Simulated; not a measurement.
# Ti2Na2S4, PBEsol +U: a self-consistent calculation at fixed positions

Program: an electronic-structure code (development build), plane waves with its own PAW datasets. The cell is strained, with displaced atoms. It was generated, and needn't be a real material.

## Input

Lengths are in Å, energies in eV and positions fractional. Keys for the starting density, mixing and convergence are left out.

```yaml
crystal:
  lattice:
    - [5.164473, 3.070494, -0.040133]
    - [-1.744519, 3.110379, -0.100958]
    - [-1.672864, 0.847629, 7.010362]
  atoms:
    - { symbol: Ti, position: [0.001312, 0.015355, 0.996809], spin: 1.0 }
    - { symbol: Ti, position: [0.489043, 0.507367, 0.999521], spin: -1.0 }
    - { symbol: Na, position: [0.245685, 0.263694, 0.498732] }
    - { symbol: Na, position: [0.753891, 0.749269, 0.490018] }
    - { symbol: S, position: [0.138207, 0.566648, 0.815804] }
    - { symbol: S, position: [0.64342, 0.078228, 0.819331] }
    - { symbol: S, position: [0.368156, 0.906524, 0.179345] }
    - { symbol: S, position: [0.85508, 0.423243, 0.176444] }
kpoints:
  mp_grid: { grid: [3, 5, 3], shift: [0.5, 0.0, 0.5] }
magnetization:
  spin_polarized: true
scf:
  occupations: { method: fermi_dirac }
hamiltonian:
  pseudopotentials: { kind: paw }
  xc: pbesol
  hubbard:
    projectors: all-electron-ortho-atomic
    sites:
      - { species: Ti, l: d, u_eff: 1.47 }
      - { species: S, l: p, u_eff: 0.0 }
    v: [{ species: [Ti, S], l: [d, p], v: 1.42, r_cut: 2.73 }]
basis:
  ecutwfc: 420
```

## Result

- Free energy: -11449.8772 eV per cell, -1431.2346 eV per atom (its zero depends on the PAW datasets)
- Energy extrapolated to zero smearing: -11449.8422 eV per cell
- Valence electrons: 66
- k-points at the start of the run: 23
- Spin: collinear
- Total spin moment of the cell: about -1.9 μB

Electrons near each atom are the smooth valence density's integral over a sphere (radii in Å: Ti 1.40, Na 1.40, S 1.32). The spheres may overlap, only waves up to 11 Å⁻¹ are summed, and the values aren't ionic charges. The spin moments are the program's own, from other spheres that don't overlap.

| Atom | Electrons | Spin moment, μB |
|---|---|---|
| Ti 1 | 11.28 | -0.63 |
| Ti 2 | 11.34 | -0.59 |
| Na 3 | 8.22 | -0.02 |
| Na 4 | 8.23 | -0.02 |
| S 5 | 5.51 | 0.01 |
| S 6 | 5.47 | 0.01 |
| S 7 | 5.52 | 0.01 |
| S 8 | 5.48 | 0.01 |

Long-wave Fourier components of the smooth valence density, as its integral over the cell times exp(-iG·r), in electrons:

| h k l | d, Å | Re | Im |
|---|---|---|---|
| 0 0 1 | 7.045 | 13.9 | -0.21 |
| 1 0 0 | 5.936 | 0.26 | -0.41 |
| 1 0 -1 | 4.925 | -1.03 | -1.01 |
| 1 0 1 | 4.233 | 0.09 | 0.04 |
| 0 0 2 | 3.523 | 21.5 | 1.12 |
| 0 1 0 | 3.499 | -0.96 | -0.31 |
| 0 1 1 | 3.407 | 1.35 | -0.27 |
| 1 0 -2 | 3.255 | 1.10 | -1.06 |
| 1 1 0 | 3.089 | -0.72 | -0.18 |
| 1 -1 -1 | 2.982 | 0.74 | 1.30 |
| 2 0 0 | 2.968 | -0.69 | 0.87 |
| 1 -1 0 | 2.946 | 17.9 | 2.53 |
| 1 1 1 | 2.928 | 17.6 | -0.97 |
| 0 1 -1 | 2.918 | -0.25 | -0.52 |

This state isn't known to be the ground state.
